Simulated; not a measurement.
# KMgBr3YGa3B, RPBE: a self-consistent calculation at fixed positions

Program: an electronic-structure code (development build), plane waves with its own PAW datasets. The cell is a stack of two films. It was generated, and needn't be a real material.

## Input

Lengths are in Å, energies in eV and positions fractional. Keys for the starting density, mixing and convergence are left out.

```yaml
crystal:
  lattice:
    - [4.492839, -0.036255, 0.044841]
    - [0.036255, -4.636079, 0.036618]
    - [0.096797, -0.079046, 9.96398]
  atoms:
    - { symbol: K, position: [0.16658, 0.278623, 0.382104] }
    - { symbol: Mg, position: [0.67282, 0.796098, 0.127155] }
    - { symbol: Br, position: [0.639469, 0.357545, 0.147903] }
    - { symbol: Br, position: [0.14785, 0.800415, 0.147779] }
    - { symbol: Br, position: [0.674777, 0.800578, 0.399752] }
    - { symbol: "Y", position: [0.752959, 0.571092, 0.642726] }
    - { symbol: Ga, position: [0.186877, 0.061829, 0.629601] }
    - { symbol: Ga, position: [0.706822, 0.080551, 0.840215] }
    - { symbol: Ga, position: [0.221765, 0.576227, 0.877298] }
    - { symbol: B, position: [0.198923, 0.057439, 0.865738] }
kpoints:
  mp_grid: { grid: [4, 4, 2], shift: [0.5, 0.5, 0.0] }
magnetization:
  spin_polarized: false
scf:
  occupations: { method: fermi_dirac }
  lower_state_search: "off"
hamiltonian:
  pseudopotentials: { kind: paw }
  xc: rpbe
basis:
  ecutwfc: 420
```

## Result

- Free energy: -27214.6421 eV per cell, -2721.4642 eV per atom (its zero depends on the PAW datasets)
- Energy extrapolated to zero smearing: -27214.5509 eV per cell
- Valence electrons: 93
- k-points at the start of the run: 16
- Spin: not polarised

Electrons near each atom are the smooth valence density's integral over a sphere (radii in Å: K 1.40, Mg 1.40, Br 1.40, Y 1.40, Ga 1.40, B 1.15). The spheres may overlap, only waves up to 11 Å⁻¹ are summed, and the values aren't ionic charges.

| Atom | Electrons |
|---|---|
| K 1 | 7.96 |
| Mg 2 | 9.95 |
| Br 3 | 6.42 |
| Br 4 | 6.41 |
| Br 5 | 6.23 |
| Y 6 | 8.87 |
| Ga 7 | 11.99 |
| Ga 8 | 12.04 |
| Ga 9 | 11.88 |
| B 10 | 2.57 |

Long-wave Fourier components of the smooth valence density, as its integral over the cell times exp(-iG·r), in electrons:

| h k l | d, Å | Re | Im |
|---|---|---|---|
| 0 0 1 | 9.962 | 5.66 | 11.7 |
| 0 0 2 | 4.981 | -8.11 | -1.99 |
| 0 1 0 | 4.635 | 6.32 | 4.80 |
| 1 0 0 | 4.492 | 1.24 | 0.74 |
| 0 1 1 | 4.228 | 3.60 | 12.4 |
| 0 1 -1 | 4.178 | -9.14 | 3.76 |
| 1 0 1 | 4.125 | -0.91 | 9.12 |
| 1 0 -1 | 4.065 | -11.3 | 0.62 |
| 0 1 2 | 3.420 | 6.45 | -2.04 |
| 1 0 2 | 3.369 | 8.46 | -3.71 |
| 0 1 -2 | 3.367 | -11.8 | 6.07 |
| 0 0 3 | 3.321 | -12.2 | 3.00 |
| 1 0 -2 | 3.304 | -6.78 | -5.26 |
| 1 1 0 | 3.251 | -6.50 | -0.51 |

This state isn't known to be the ground state.
